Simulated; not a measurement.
# Se8RbCr5, PBEsol: a self-consistent calculation at fixed positions

Program: an electronic-structure code (development build), plane waves with its own PAW datasets. The cell is a known structure type with other elements put in, at an estimated volume. It was generated, and needn't be a real material.

## Input

Lengths are in Å, energies in eV and positions fractional. Keys for the starting density, mixing and convergence are left out.

```yaml
crystal:
  lattice:
    - [0.0, 3.567723, 0.0]
    - [9.216445, -1.783861, 0.0]
    - [2.275674, 0.0, -8.649764]
  atoms:
    - { symbol: Se, position: [0.2391, 0.4782, 0.8451] }
    - { symbol: Se, position: [0.7609, 0.5218, 0.1549] }
    - { symbol: Rb, position: [0.5, 0.0, 0.5] }
    - { symbol: Se, position: [0.1695, 0.339, 0.5131] }
    - { symbol: Se, position: [0.8305, 0.661, 0.4869] }
    - { symbol: Se, position: [0.0869, 0.1738, 0.1724] }
    - { symbol: Se, position: [0.9131, 0.8262, 0.8276] }
    - { symbol: Se, position: [0.5752, 0.1504, 0.8438] }
    - { symbol: Se, position: [0.4248, 0.8496, 0.1562] }
    - { symbol: Cr, position: [0.2949, 0.5898, 0.3354] }
    - { symbol: Cr, position: [0.7051, 0.4102, 0.6646] }
    - { symbol: Cr, position: [0.3422, 0.6844, 0.9823] }
    - { symbol: Cr, position: [0.6578, 0.3156, 0.0177] }
    - { symbol: Cr, position: [0.0, 0.0, 0.0] }
kpoints:
  mp_grid: { grid: [5, 2, 2], shift: [0.0, 0.5, 0.5] }
magnetization:
  spin_polarized: false
scf:
  occupations: { method: fermi_dirac, width: 0.0167 }
  lower_state_search: "off"
hamiltonian:
  pseudopotentials: { kind: paw }
  xc: pbesol
basis:
  ecutwfc: 420
```

## Result

- Free energy: -63360.8502 eV per cell, -4525.7750 eV per atom (its zero depends on the PAW datasets)
- Energy extrapolated to zero smearing: -63360.8347 eV per cell
- Valence electrons: 207
- k-points at the start of the run: 10
- Spin: not polarised

Electrons near each atom are the smooth valence density's integral over a sphere (radii in Å: Se 1.40, Rb 1.40, Cr 1.40). The spheres may overlap, only waves up to 11 Å⁻¹ are summed, and the values aren't ionic charges.

| Atom | Electrons |
|---|---|
| Se 1 | 15.13 |
| Se 2 | 15.13 |
| Rb 3 | 7.44 |
| Se 4 | 15.11 |
| Se 5 | 15.11 |
| Se 6 | 15.11 |
| Se 7 | 15.11 |
| Se 8 | 15.17 |
| Se 9 | 15.17 |
| Cr 10 | 13.48 |
| Cr 11 | 13.48 |
| Cr 12 | 13.51 |
| Cr 13 | 13.51 |
| Cr 14 | 13.54 |

Long-wave Fourier components of the smooth valence density, as its integral over the cell times exp(-iG·r), in electrons:

| h k l | d, Å | Re | Im |
|---|---|---|---|
| 0 1 0 | 8.913 | -26.2 | 0.00 |
| 0 0 1 | 8.650 | 35.9 | 0.00 |
| 0 1 1 | 7.188 | 32.7 | 0.00 |
| 0 1 -1 | 5.542 | 10.0 | 0.00 |
| 0 2 0 | 4.457 | 1.91 | 0.00 |
| 0 2 1 | 4.449 | -22.8 | 0.00 |
| 0 1 2 | 4.350 | -14.5 | 0.00 |
| 0 0 2 | 4.325 | 19.9 | 0.00 |
| 0 2 -1 | 3.606 | 19.7 | 0.00 |
| 0 2 2 | 3.594 | 11.4 | 0.00 |
| 0 1 -2 | 3.552 | 14.0 | 0.00 |
| 1 0 0 | 3.498 | 0.75 | 0.00 |
| 1 -1 0 | 3.498 | 0.75 | 0.00 |
| 1 0 1 | 3.301 | -19.0 | 0.00 |

This state isn't known to be the ground state.
